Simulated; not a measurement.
# BYbCl3, HSE06: a self-consistent calculation at fixed positions

Program: an electronic-structure code (development build), plane waves with its own PAW datasets. The cell is a known structure type with other elements put in, at an estimated volume. It was generated, and needn't be a real material.

## Input

Lengths are in Å, energies in eV and positions fractional. Keys for the starting density, mixing and convergence are left out.

```yaml
crystal:
  lattice:
    - [4.812464, 0.0, 0.0]
    - [0.0, 4.812464, 0.0]
    - [0.0, 0.0, 4.812464]
  atoms:
    - { symbol: B, position: [0.5, 0.5, 0.5] }
    - { symbol: Yb, position: [0.0, 0.0, 0.0] }
    - { symbol: Cl, position: [0.0, 0.5, 0.5] }
    - { symbol: Cl, position: [0.5, 0.0, 0.5] }
    - { symbol: Cl, position: [0.5, 0.5, 0.0] }
kpoints:
  mp_grid: { grid: [2, 2, 2], shift: [0, 0, 0] }
magnetization:
  spin_polarized: false
scf:
  occupations: { method: gaussian, width: 0.1394 }
hamiltonian:
  pseudopotentials: { kind: paw }
  xc: hse06
basis:
  ecutwfc: 420
```

## Result

The hybrid ran on the mesh above. Its free energy and density were then corrected to a 4×4×4 mesh, by adding the change that a PBE run showed between the two meshes.

- Free energy: -17192.7305 eV per cell, -3438.5461 eV per atom (its zero depends on the PAW datasets)
- Valence electrons: 48
- k-points at the start of the run: 4
- Spin: not polarised

Electrons near each atom are the smooth valence density's integral over a sphere (radii in Å: B 1.15, Yb 1.40, Cl 1.28). The spheres may overlap, only waves up to 11 Å⁻¹ are summed, and the values aren't ionic charges.

| Atom | Electrons |
|---|---|
| B 1 | 2.14 |
| Yb 2 | 21.85 |
| Cl 3 | 6.23 |
| Cl 4 | 6.23 |
| Cl 5 | 6.23 |

Long-wave Fourier components of the smooth valence density, as its integral over the cell times exp(-iG·r), in electrons:

| h k l | d, Å | Re | Im |
|---|---|---|---|
| 0 0 1 | 4.812 | 12.5 | 0.00 |
| 0 1 0 | 4.812 | 12.5 | 0.00 |
| 1 0 0 | 4.812 | 12.5 | 0.00 |
| 0 1 1 | 3.403 | 14.9 | 0.00 |
| 0 1 -1 | 3.403 | 14.9 | 0.00 |
| 1 0 1 | 3.403 | 14.9 | 0.00 |
| 1 0 -1 | 3.403 | 14.9 | 0.00 |
| 1 1 0 | 3.403 | 14.9 | 0.00 |
| 1 -1 0 | 3.403 | 14.9 | 0.00 |
| 1 1 1 | 2.779 | 24.2 | 0.00 |
| 1 1 -1 | 2.779 | 24.2 | 0.00 |
| 1 -1 1 | 2.779 | 24.2 | 0.00 |
| 1 -1 -1 | 2.779 | 24.2 | 0.00 |
| 0 0 2 | 2.406 | 22.1 | 0.00 |

This state isn't known to be the ground state.
